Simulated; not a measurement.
# Ni2P2Tb, a composed functional +U: a self-consistent calculation at fixed positions

Program: an electronic-structure code (development build), plane waves with its own PAW datasets. The cell is a known structure type with other elements put in, at an estimated volume. It was generated, and needn't be a real material.

## Input

Lengths are in Å, energies in eV and positions fractional. Keys for the starting density, mixing and convergence are left out.

```yaml
crystal:
  lattice:
    - [0.0, 3.926712, 0.0]
    - [3.926712, 0.0, 0.0]
    - [1.963356, 1.963356, -4.781283]
  atoms:
    - { symbol: Ni, position: [0.75, 0.25, 0.5] }
    - { symbol: Ni, position: [0.25, 0.75, 0.5] }
    - { symbol: P, position: [0.375, 0.375, 0.25] }
    - { symbol: P, position: [0.625, 0.625, 0.75] }
    - { symbol: Tb, position: [0.0, 0.0, 0.0] }
kpoints:
  mp_grid: { grid: [5, 5, 4], shift: [0.5, 0.5, 0.5] }
magnetization:
  spin_polarized: false
scf:
  occupations: { method: gaussian, width: 0.0125 }
hamiltonian:
  pseudopotentials: { kind: paw }
  xc: { exchange: slater, correlation: lda }
  hubbard:
    projectors: all-electron-ortho-atomic
    sites:
      - { species: Ni, l: d, u_eff: 4.17 }
      - { species: Tb, l: f, u_eff: 6.71 }
basis:
  ecutwfc: 420
```

## Result

- Free energy: -22726.4463 eV per cell, -4545.2893 eV per atom (its zero depends on the PAW datasets)
- Energy extrapolated to zero smearing: -22726.4462 eV per cell
- Valence electrons: 65
- k-points at the start of the run: 50 (the crystal's symmetry wasn't imposed)
- Spin: not polarised

Electrons near each atom are the smooth valence density's integral over a sphere (radii in Å: Ni 1.38, P 1.39, Tb 1.40). The spheres may overlap, only waves up to 11 Å⁻¹ are summed, and the values aren't ionic charges.

| Atom | Electrons |
|---|---|
| Ni 1 | 18.15 |
| Ni 2 | 18.15 |
| P 3 | 4.87 |
| P 4 | 4.87 |
| Tb 5 | 16.83 |

Eigenvalues of the Hubbard occupation matrices (for one spin):

- Ni 1 3d: 0.89 0.89 0.89 0.92 0.94
- Ni 2 3d: 0.89 0.89 0.89 0.92 0.94
- Tb 5 4f: 0.01 0.02 0.09 1.00 1.00 1.00 1.00

Long-wave Fourier components of the smooth valence density, as its integral over the cell times exp(-iG·r), in electrons:

| h k l | d, Å | Re | Im |
|---|---|---|---|
| 0 0 1 | 4.781 | -17.0 | 0.00 |
| 0 1 0 | 3.632 | 9.66 | 0.00 |
| 0 1 1 | 3.632 | 9.66 | 0.00 |
| 1 0 0 | 3.632 | 9.66 | 0.00 |
| 1 0 1 | 3.632 | 9.66 | 0.00 |
| 1 1 1 | 2.777 | -12.7 | 0.00 |
| 1 -1 0 | 2.777 | -12.7 | 0.00 |
| 0 1 2 | 2.475 | 11.2 | 0.00 |
| 0 1 -1 | 2.475 | 11.2 | 0.00 |
| 1 0 2 | 2.475 | 11.2 | 0.00 |
| 1 0 -1 | 2.475 | 11.2 | 0.00 |
| 1 1 0 | 2.401 | 33.6 | 0.00 |
| 1 1 2 | 2.401 | 33.6 | 0.00 |
| 1 -1 1 | 2.401 | 33.6 | 0.00 |

This state isn't known to be the ground state.
